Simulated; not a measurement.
# K8P8Na4In4Ge, a composed functional: a self-consistent calculation at fixed positions

Program: an electronic-structure code (development build), plane waves with its own PAW datasets. The cell is a crystal's, with a point defect. It was generated, and needn't be a real material. It carries a charge of -1 e.

## Input

Lengths are in Å, energies in eV and positions fractional. Keys for the starting density, mixing and convergence are left out.

```yaml
crystal:
  lattice:
    - [3.63179, 7.902353, 9.995309]
    - [6.694287, 0.058528, 0.146532]
    - [3.339678, 7.719631, -3.097181]
  atoms:
    - { symbol: K, position: [0.401506, 0.429416, 0.235504] }
    - { symbol: K, position: [0.908004, 0.387188, 0.739352] }
    - { symbol: K, position: [0.099383, 0.581977, 0.252562] }
    - { symbol: K, position: [0.584632, 0.584791, 0.752075] }
    - { symbol: K, position: [0.344681, 0.049349, 0.012847] }
    - { symbol: K, position: [0.839279, 0.049647, 0.518446] }
    - { symbol: K, position: [0.153856, 0.972637, 0.488043] }
    - { symbol: K, position: [0.660506, 0.931192, 0.995518] }
    - { symbol: P, position: [0.303981, 0.619091, 0.883427] }
    - { symbol: P, position: [0.797649, 0.627791, 0.401532] }
    - { symbol: P, position: [0.207317, 0.399839, 0.602961] }
    - { symbol: P, position: [0.702633, 0.373193, 0.113351] }
    - { symbol: P, position: [0.447587, 0.807158, 0.347578] }
    - { symbol: P, position: [0.951202, 0.810187, 0.84065] }
    - { symbol: P, position: [0.060691, 0.164454, 0.140768] }
    - { symbol: P, position: [0.559264, 0.209454, 0.623863] }
    - { symbol: Na, position: [0.124608, 0.030964, 0.8647] }
    - { symbol: Na, position: [0.635288, 0.010278, 0.354666] }
    - { symbol: Na, position: [0.376367, 0.000866, 0.628199] }
    - { symbol: Na, position: [0.882263, 0.984329, 0.142984] }
    - { symbol: In, position: [0.388673, 0.487763, 0.620881] }
    - { symbol: In, position: [0.876928, 0.494278, 0.131476] }
    - { symbol: In, position: [0.116791, 0.488681, 0.869101] }
    - { symbol: In, position: [0.619244, 0.502028, 0.368333] }
    - { symbol: Ge, position: [0.83236, 0.643725, 0.914341] }
kpoints:
  mp_grid: { grid: [2, 3, 3], shift: [0.5, 0.0, 0.5] }
magnetization:
  spin_polarized: false
scf:
  occupations: { method: fermi_dirac, width: 0.1303 }
  lower_state_search: "off"
hamiltonian:
  pseudopotentials: { kind: paw }
  xc:
    exchange: { pbe: { weight: 1.0, kappa: 0.902, mu: 0.145 } }
    correlation: { pbe: { weight: 1.0, beta: 0.0702 } }
total_charge: -1
basis:
  ecutwfc: 420
```

## Result

- Free energy: -50382.8537 eV per cell, -2015.3141 eV per atom (its zero depends on the PAW datasets)
- Energy extrapolated to zero smearing: -50382.7127 eV per cell
- Valence electrons: 215
- k-points at the start of the run: 9
- Spin: not polarised

Electrons near each atom are the smooth valence density's integral over a sphere (radii in Å: K 1.40, P 1.39, Na 1.40, In 1.40, Ge 1.40). The spheres may overlap, only waves up to 11 Å⁻¹ are summed, and the values aren't ionic charges.

| Atom | Electrons |
|---|---|
| K 1 | 7.84 |
| K 2 | 7.98 |
| K 3 | 7.83 |
| K 4 | 7.85 |
| K 5 | 7.84 |
| K 6 | 7.84 |
| K 7 | 7.84 |
| K 8 | 7.96 |
| P 9 | 4.35 |
| P 10 | 4.34 |
| P 11 | 4.44 |
| P 12 | 4.49 |
| P 13 | 4.40 |
| P 14 | 4.92 |
| P 15 | 4.36 |
| P 16 | 4.53 |
| Na 17 | 8.38 |
| Na 18 | 8.40 |
| Na 19 | 8.34 |
| Na 20 | 8.36 |
| In 21 | 11.61 |
| In 22 | 12.00 |
| In 23 | 11.58 |
| In 24 | 11.63 |
| Ge 25 | 14.18 |

Long-wave Fourier components of the smooth valence density, as the integral over the cell of the density times exp(-iG·r), in electrons:

| h k l | d, Å | Re | Im |
|---|---|---|---|
| 1 0 0 | 12.164 | 6.40 | 12.1 |
| 0 0 1 | 7.994 | 9.83 | 5.20 |
| 1 0 1 | 7.733 | 54.0 | 13.0 |
| 1 1 1 | 6.176 | -25.2 | -10.9 |
| 0 1 0 | 6.103 | -22.9 | 6.51 |
| 2 0 0 | 6.082 | -3.95 | 10.8 |
| 1 0 -1 | 5.967 | 10.4 | 4.27 |
| 1 1 0 | 5.920 | -11.2 | -3.65 |
| 0 1 1 | 5.753 | -7.86 | 5.04 |
| 2 0 1 | 5.651 | -11.6 | 8.34 |
| 2 1 1 | 5.290 | 2.62 | -13.9 |
| 1 -1 0 | 5.084 | 9.95 | -8.11 |
| 2 1 0 | 4.782 | -10.1 | -11.1 |
| 1 -1 -1 | 4.577 | -7.33 | -11.5 |

This state isn't known to be the ground state.
